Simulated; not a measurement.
# PbMn3N, PBE +U: a self-consistent calculation at fixed positions

Program: an electronic-structure code (development build), plane waves with its own PAW datasets. The cell is a known structure type with other elements put in, then strained and with its atoms displaced. It was generated, and needn't be a real material.

## Input

Lengths are in Å, energies in eV and positions fractional. Keys for the starting density, mixing and convergence are left out.

```yaml
crystal:
  lattice:
    - [4.090907, 0.027372, 0.028929]
    - [0.027372, 4.158302, 0.018834]
    - [0.028929, 0.018834, 4.105674]
  atoms:
    - { symbol: Pb, position: [0.986487, 0.015059, 0.001023] }
    - { symbol: Mn, position: [0.981105, 0.521041, 0.488447], spin: 4.5 }
    - { symbol: Mn, position: [0.51121, 0.992358, 0.506164], spin: 4.5 }
    - { symbol: Mn, position: [0.4667, 0.450975, 0.995448], spin: 4.5 }
    - { symbol: "N", position: [0.484435, 0.484328, 0.4821] }
kpoints:
  mp_grid: { grid: [5, 4, 5], shift: [0.5, 0.0, 0.0] }
magnetization:
  spin_polarized: true
scf:
  occupations: { method: fermi_dirac }
  lower_state_search: full
hamiltonian:
  pseudopotentials: { kind: paw }
  xc: pbe
  hubbard:
    projectors: all-electron-ortho-atomic
    sites: [{ species: Mn, l: d, u_eff: 6.99 }]
    double_counting: amf
basis:
  ecutwfc: 420
```

## Result

- Free energy: -23997.3157 eV per cell, -4799.4631 eV per atom (its zero depends on the PAW datasets)
- Energy extrapolated to zero smearing: -23997.3032 eV per cell
- Valence electrons: 64
- k-points at the start of the run: 51
- Spin: collinear
- Total spin moment of the cell: about 0.1 μB

Electrons near each atom are the smooth valence density's integral over a sphere (radii in Å: Pb 1.40, Mn 1.40, N 1.02). The spheres may overlap, only waves up to 11 Å⁻¹ are summed, and the values aren't ionic charges. The spin moments are the program's own, from other spheres that don't overlap.

| Atom | Electrons | Spin moment, μB |
|---|---|---|
| Pb 1 | 12.38 | -0.12 |
| Mn 2 | 14.49 | 0.56 |
| Mn 3 | 14.46 | 0.56 |
| Mn 4 | 14.67 | -0.41 |
| N 5 | 5.06 | -0.17 |

Long-wave Fourier components of the smooth valence density, as its integral over the cell times exp(-iG·r), in electrons:

| h k l | d, Å | Re | Im |
|---|---|---|---|
| 0 1 0 | 4.158 | -5.78 | -2.86 |
| 0 0 1 | 4.105 | -6.16 | -0.59 |
| 1 0 0 | 4.090 | -6.25 | 0.20 |
| 1 1 0 | 2.935 | -0.89 | 6.10 |
| 0 1 1 | 2.934 | 0.83 | -4.16 |
| 1 0 1 | 2.918 | 0.67 | -4.21 |
| 0 1 -1 | 2.908 | 0.55 | -6.49 |
| 1 -1 0 | 2.897 | 0.70 | -1.05 |
| 1 0 -1 | 2.877 | 0.46 | -2.04 |
| 1 1 1 | 2.406 | 28.4 | 3.71 |
| 1 -1 1 | 2.371 | 28.5 | 1.43 |
| 1 1 -1 | 2.369 | 28.1 | 3.25 |
| 1 -1 -1 | 2.363 | 28.8 | 1.07 |
| 0 2 0 | 2.079 | 28.5 | 2.83 |

This state isn't known to be the ground state.
